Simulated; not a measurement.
# HgPd, PBE: a self-consistent calculation at fixed positions

Program: an electronic-structure code (development build), plane waves with its own PAW datasets. The cell is a known structure type with other elements put in, then strained and with its atoms displaced. It was generated, and needn't be a real material.

## Input

Lengths are in Å, energies in eV and positions fractional. Keys for the starting density, mixing and convergence are left out.

```yaml
crystal:
  lattice:
    - [-0.00821, 2.781612, 2.775489]
    - [2.786352, -0.011171, 2.77845]
    - [2.779926, 2.778148, -0.004745]
  atoms:
    - { symbol: Hg, position: [0.979819, 0.99107, 0.037235] }
    - { symbol: Pd, position: [0.223966, 0.254228, 0.210088] }
kpoints:
  mp_grid: { grid: [6, 6, 6], shift: [0.0, 0.0, 0.5] }
magnetization:
  spin_polarized: false
scf:
  occupations: { method: fermi_dirac, width: 0.0171 }
  lower_state_search: "off"
hamiltonian:
  pseudopotentials: { kind: paw }
  xc: pbe
basis:
  ecutwfc: 420
```

## Result

- Free energy: -20783.4688 eV per cell, -10391.7344 eV per atom (its zero depends on the PAW datasets)
- Energy extrapolated to zero smearing: -20783.4679 eV per cell
- Valence electrons: 38
- k-points at the start of the run: 108
- Spin: not polarised

Electrons near each atom are the smooth valence density's integral over a sphere (radii in Å: Hg 1.40, Pd 1.40). The spheres may overlap, only waves up to 11 Å⁻¹ are summed, and the values aren't ionic charges.

| Atom | Electrons |
|---|---|
| Hg 1 | 19.14 |
| Pd 2 | 17.82 |

Long-wave Fourier components of the smooth valence density, as its integral over the cell times exp(-iG·r), in electrons:

| h k l | d, Å | Re | Im |
|---|---|---|---|
| 0 1 0 | 3.223 | 12.8 | -11.5 |
| 1 0 0 | 3.218 | 15.1 | -10.4 |
| 0 0 1 | 3.213 | 15.8 | -14.9 |
| 1 1 1 | 3.205 | 8.46 | 10.7 |
| 0 1 1 | 2.787 | 0.81 | -4.53 |
| 1 0 1 | 2.785 | 1.58 | -5.69 |
| 1 1 0 | 2.779 | 0.63 | 0.62 |
| 1 -1 0 | 1.975 | 14.8 | 1.92 |
| 0 1 -1 | 1.970 | 14.3 | 0.17 |
| 1 0 -1 | 1.969 | 14.3 | 2.04 |
| 1 2 1 | 1.967 | 14.4 | 2.62 |
| 1 1 2 | 1.965 | 13.1 | 2.21 |
| 2 1 1 | 1.965 | 13.7 | 4.39 |
| 1 -1 1 | 1.683 | 7.92 | -5.90 |

This state isn't known to be the ground state.
